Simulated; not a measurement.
# O2Mn2Ba6, r2SCAN: a self-consistent calculation at fixed positions

Program: an electronic-structure code (development build), plane waves with its own PAW datasets. The cell is a known structure type with other elements put in, at an estimated volume. It was generated, and needn't be a real material.

## Input

Lengths are in Å, energies in eV and positions fractional. Keys for the starting density, mixing and convergence are left out.

```yaml
crystal:
  lattice:
    - [5.36998184, 5.36998184, 0.0]
    - [0.0, 5.36998184, 5.36998184]
    - [5.36998184, 0.0, 5.36998184]
  atoms:
    - { symbol: O, position: [0.25, 0.25, 0.25] }
    - { symbol: O, position: [0.75, 0.75, 0.75] }
    - { symbol: Mn, position: [0.0, 0.0, 0.0], spin: -1.58 }
    - { symbol: Mn, position: [0.5, 0.5, 0.5], spin: -1.58 }
    - { symbol: Ba, position: [0.0, 0.5, 0.0] }
    - { symbol: Ba, position: [0.5, 0.0, 0.5] }
    - { symbol: Ba, position: [0.0, 0.0, 0.5] }
    - { symbol: Ba, position: [0.5, 0.5, 0.0] }
    - { symbol: Ba, position: [0.0, 0.5, 0.5] }
    - { symbol: Ba, position: [0.5, 0.0, 0.0] }
kpoints:
  mp_grid: { grid: [3, 3, 3], shift: [0.0, 0.0, 0.0] }
magnetization:
  spin_polarized: true
scf:
  occupations: { method: fermi_dirac }
  lower_state_search: "off"
hamiltonian:
  pseudopotentials: { kind: paw }
  xc: r2scan
basis:
  ecutwfc: 500
```

## Result

- Free energy: -44735.9661 eV per cell, -4473.5966 eV per atom (its zero depends on the PAW datasets)
- Valence electrons: 102
- Spin: collinear
- Total spin moment of the cell: about -9.3 μB

Electrons near each atom are the smooth valence density's integral over a sphere (radii in Å: O 0.95, Mn 1.40, Ba 1.40). The spheres may overlap, only waves up to 11 Å⁻¹ are summed, and the values aren't ionic charges. The spin moments are the program's own, from other spheres that don't overlap.

| Atom | Electrons | Spin moment, μB |
|---|---|---|
| O 1 | 5.67 | 0.00 |
| O 2 | 5.67 | 0.00 |
| Mn 3 | 13.71 | -4.93 |
| Mn 4 | 13.71 | -4.93 |
| Ba 5 | 7.42 | 0.02 |
| Ba 6 | 7.42 | 0.02 |
| Ba 7 | 7.42 | 0.02 |
| Ba 8 | 7.42 | 0.02 |
| Ba 9 | 7.42 | 0.02 |
| Ba 10 | 7.42 | 0.02 |

Long-wave Fourier components of the smooth valence density, as its integral over the cell times exp(-iG·r), in electrons:

| h k l | d, Å | Re | Im |
|---|---|---|---|
| 1 1 0 | 5.370 | 1.55 | 0.00 |
| 1 0 1 | 5.370 | 1.55 | 0.00 |
| 0 1 1 | 5.370 | 1.55 | 0.00 |
| 0 1 -1 | 3.797 | 23.8 | 0.00 |
| 1 0 -1 | 3.797 | 23.8 | 0.00 |
| 1 2 1 | 3.797 | 23.8 | 0.00 |
| 1 -1 0 | 3.797 | 23.8 | 0.00 |
| 2 1 1 | 3.797 | 23.8 | 0.00 |
| 1 1 2 | 3.797 | 23.8 | 0.00 |
| 0 2 0 | 3.100 | 32.8 | 0.00 |
| 0 0 2 | 3.100 | 32.8 | 0.00 |
| 2 0 0 | 3.100 | 32.8 | 0.00 |
| 2 2 2 | 3.100 | 32.8 | 0.00 |
| 2 2 0 | 2.685 | 44.1 | 0.00 |

This state isn't known to be the ground state.
